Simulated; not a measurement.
# N2Te2Sr, r2SCAN with spin-orbit coupling: a self-consistent calculation at fixed positions

Program: an electronic-structure code (development build), plane waves with its own PAW datasets. The cell is a crystal's, with a point defect. It was generated, and needn't be a real material.

## Input

Lengths are in Å, energies in eV and positions fractional. Keys for the starting density, mixing and convergence are left out.

```yaml
crystal:
  lattice:
    - [3.854957, 0.025629, 0.050945]
    - [-1.905284, 3.340034, -0.027029]
    - [-1.80037, 1.100579, 9.154514]
  atoms:
    - { symbol: "N", position: [0.600342, 0.445914, 0.776045] }
    - { symbol: "N", position: [0.343464, 0.551371, 0.215547] }
    - { symbol: Te, position: [0.798809, 0.219989, 0.358959] }
    - { symbol: Sr, position: [0.302628, 0.902939, 0.636177] }
    - { symbol: Te, position: [0.983543, 0.918204, 0.022165] }
kpoints:
  mp_grid: { grid: [5, 5, 2], shift: [0.5, 0.5, 0.5] }
magnetization:
  noncollinear: true
  spin_orbit: true
scf:
  occupations: { method: fermi_dirac }
hamiltonian:
  pseudopotentials: { kind: paw_fr }
  xc: r2scan
basis:
  ecutwfc: 500
```

## Result

- Free energy: -18282.0017 eV per cell, -3656.4003 eV per atom (its zero depends on the PAW datasets)
- Energy extrapolated to zero smearing: -18281.9212 eV per cell
- Valence electrons: 52
- k-points at the start of the run: 25
- Spin: spinor wavefunctions, with every site's spin moment under 0.01 μB

Electrons near each atom are the smooth valence density's integral over a sphere (radii in Å: N 1.02, Te 1.40, Sr 1.40). The spheres may overlap, only waves up to 11 Å⁻¹ are summed, and the values aren't ionic charges.

| Atom | Electrons |
|---|---|
| N 1 | 4.47 |
| N 2 | 4.34 |
| Te 3 | 13.98 |
| Sr 4 | 8.14 |
| Te 5 | 13.68 |

Long-wave Fourier components of the smooth valence density, as its integral over the cell times exp(-iG·r), in electrons:

| h k l | d, Å | Re | Im |
|---|---|---|---|
| 0 0 1 | 9.178 | 1.31 | -6.71 |
| 0 0 2 | 4.589 | 0.38 | 1.71 |
| 1 0 0 | 3.345 | 6.40 | 5.02 |
| 0 1 0 | 3.329 | 8.07 | -2.16 |
| 1 -1 -1 | 3.289 | 6.17 | -8.30 |
| 0 1 1 | 3.256 | -3.45 | 9.44 |
| 1 0 -1 | 3.248 | 1.80 | 3.76 |
| 1 -1 0 | 3.247 | -0.81 | -1.80 |
| 0 0 3 | 3.059 | 17.3 | -6.21 |
| 1 0 1 | 3.047 | 13.3 | -7.73 |
| 0 1 -1 | 3.015 | 9.54 | 8.38 |
| 1 -1 -2 | 2.965 | 13.4 | 2.16 |
| 1 -1 1 | 2.874 | 26.3 | -0.99 |
| 0 1 2 | 2.862 | 25.4 | 1.98 |

A later search on this cell and these settings reached a state 34 meV per atom lower, so the state above isn't the ground state.
